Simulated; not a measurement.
# Ti2Ge2La2, LDA +U with spin-orbit coupling: a self-consistent calculation at fixed positions

Program: an electronic-structure code (development build), plane waves with its own PAW datasets. The cell is a known structure type with other elements put in, at an estimated volume. It was generated, and needn't be a real material.

## Input

Lengths are in Å, energies in eV and positions fractional. Keys for the starting density, mixing and convergence are left out.

```yaml
crystal:
  lattice:
    - [4.114181, 0.0, 0.0]
    - [0.0, 4.114181, 0.0]
    - [0.0, 0.0, 7.810776]
  atoms:
    - { symbol: Ti, position: [0.75, 0.25, 0.0] }
    - { symbol: Ti, position: [0.25, 0.75, 0.0] }
    - { symbol: Ge, position: [0.25, 0.25, 0.237] }
    - { symbol: Ge, position: [0.75, 0.75, 0.763] }
    - { symbol: La, position: [0.25, 0.25, 0.652] }
    - { symbol: La, position: [0.75, 0.75, 0.348] }
kpoints:
  mp_grid: { grid: [5, 5, 3], shift: [0.0, 0.0, 0.0] }
magnetization:
  noncollinear: true
  spin_orbit: true
scf:
  occupations: { method: gaussian, width: 0.0602 }
hamiltonian:
  pseudopotentials: { kind: paw_fr }
  xc: lda
  hubbard:
    projectors: all-electron-ortho-atomic
    sites: [{ species: Ti, l: d, u_eff: 5.5 }]
    double_counting: amf
basis:
  ecutwfc: 420
```

## Result

- Free energy: -25499.6031 eV per cell, -4249.9338 eV per atom (its zero depends on the PAW datasets)
- Energy extrapolated to zero smearing: -25499.5976 eV per cell
- Valence electrons: 74
- k-points at the start of the run: 38 (the crystal's symmetry wasn't imposed)
- Spin: spinor wavefunctions, with every site's spin moment under 0.01 μB

Electrons near each atom are the smooth valence density's integral over a sphere (radii in Å: Ti 1.40, Ge 1.40, La 1.40). The spheres may overlap, only waves up to 11 Å⁻¹ are summed, and the values aren't ionic charges.

| Atom | Electrons |
|---|---|
| Ti 1 | 10.91 |
| Ti 2 | 10.91 |
| Ge 3 | 13.21 |
| Ge 4 | 13.21 |
| La 5 | 8.31 |
| La 6 | 8.31 |

Eigenvalues of the Hubbard occupation matrices (spin and orbital together):

- Ti 1 3d: 0.11 0.11 0.15 0.15 0.18 0.18 0.20 0.20 0.80 0.80
- Ti 2 3d: 0.11 0.11 0.15 0.15 0.18 0.18 0.20 0.20 0.80 0.80

Long-wave Fourier components of the smooth valence density, as its integral over the cell times exp(-iG·r), in electrons:

| h k l | d, Å | Re | Im |
|---|---|---|---|
| 0 0 1 | 7.811 | 13.5 | 0.00 |
| 0 0 2 | 3.905 | -8.47 | 0.00 |
| 0 1 1 | 3.640 | -12.8 | -0.01 |
| 0 1 -1 | 3.640 | 12.8 | 0.01 |
| 1 0 1 | 3.640 | -12.8 | 0.00 |
| 1 0 -1 | 3.640 | 12.8 | 0.00 |
| 1 1 0 | 2.909 | -12.4 | 0.00 |
| 1 -1 0 | 2.909 | 12.4 | 0.00 |
| 0 1 2 | 2.833 | -9.85 | -0.01 |
| 0 1 -2 | 2.833 | 9.85 | 0.01 |
| 1 0 2 | 2.833 | -9.85 | 0.00 |
| 1 0 -2 | 2.833 | 9.85 | 0.00 |
| 1 1 1 | 2.726 | 15.9 | 0.00 |
| 1 1 -1 | 2.726 | 15.9 | 0.00 |

A later search on this cell and these settings reached a state 88 meV per atom lower, so the state above isn't the ground state.
